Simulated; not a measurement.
# Se4CdO6, r2SCAN with spin-orbit coupling: a self-consistent calculation at fixed positions

Program: an electronic-structure code (development build), plane waves with its own PAW datasets. The cell is a known structure type with other elements put in, then strained and with its atoms displaced. It was generated, and needn't be a real material.

## Input

Lengths are in Å, energies in eV and positions fractional. Keys for the starting density, mixing and convergence are left out.

```yaml
crystal:
  lattice:
    - [5.367598, -0.004693, 0.003129]
    - [-2.687863, 4.667035, 0.000126]
    - [-2.681429, 1.559566, 6.365309]
  atoms:
    - { symbol: Se, position: [0.812205, 0.196985, 0.406137] }
    - { symbol: Se, position: [0.198693, 0.796194, 0.59798] }
    - { symbol: Cd, position: [0.99982, 0.998882, 0.007971] }
    - { symbol: Se, position: [0.625964, 0.387984, 0.884615] }
    - { symbol: Se, position: [0.378022, 0.631595, 0.1028] }
    - { symbol: O, position: [0.761457, 0.24818, 0.806014] }
    - { symbol: O, position: [0.743378, 0.71459, 0.798267] }
    - { symbol: O, position: [0.290731, 0.246371, 0.783993] }
    - { symbol: O, position: [0.257849, 0.736704, 0.212228] }
    - { symbol: O, position: [0.712577, 0.758669, 0.205258] }
    - { symbol: O, position: [0.245166, 0.293109, 0.19977] }
kpoints:
  mp_grid: { grid: [4, 4, 3], shift: [0.5, 0.5, 0.5] }
magnetization:
  noncollinear: true
  spin_orbit: true
scf:
  occupations: { method: fermi_dirac }
hamiltonian:
  pseudopotentials: { kind: paw_fr }
  xc: r2scan
basis:
  ecutwfc: 500
```

## Result

- Free energy: -33554.3313 eV per cell, -3050.3938 eV per atom (its zero depends on the PAW datasets)
- Energy extrapolated to zero smearing: -33554.2629 eV per cell
- Valence electrons: 120
- k-points at the start of the run: 24
- Spin: spinor wavefunctions, with every site's spin moment under 0.01 μB

Electrons near each atom are the smooth valence density's integral over a sphere (radii in Å: Se 1.40, Cd 1.40, O 0.95). The spheres may overlap, only waves up to 11 Å⁻¹ are summed, and the values aren't ionic charges.

| Atom | Electrons |
|---|---|
| Se 1 | 14.40 |
| Se 2 | 14.42 |
| Cd 3 | 19.20 |
| Se 4 | 18.83 |
| Se 5 | 18.79 |
| O 6 | 5.91 |
| O 7 | 6.09 |
| O 8 | 5.96 |
| O 9 | 5.96 |
| O 10 | 6.01 |
| O 11 | 5.99 |

Long-wave Fourier components of the smooth valence density, as its integral over the cell times exp(-iG·r), in electrons:

| h k l | d, Å | Re | Im |
|---|---|---|---|
| 0 0 1 | 6.366 | 25.7 | 0.17 |
| 0 1 0 | 4.531 | 3.35 | 1.46 |
| 1 -1 -1 | 4.523 | 5.37 | 0.50 |
| 1 0 0 | 4.519 | 4.69 | -0.07 |
| 0 1 1 | 4.193 | 2.36 | -0.51 |
| 1 -1 0 | 4.186 | 6.27 | 2.83 |
| 1 0 -1 | 4.178 | 1.84 | 2.10 |
| 0 1 -1 | 3.335 | -11.6 | 2.52 |
| 1 0 1 | 3.333 | -12.1 | -0.68 |
| 1 -1 -2 | 3.332 | -11.0 | 2.00 |
| 0 0 2 | 3.183 | 3.03 | -1.05 |
| 0 1 2 | 2.956 | 51.5 | -1.27 |
| 1 -1 1 | 2.954 | 54.8 | -0.14 |
| 1 0 -2 | 2.949 | 53.6 | 0.73 |

A later search on this cell and these settings reached a lower state, so the state above isn't the ground state.
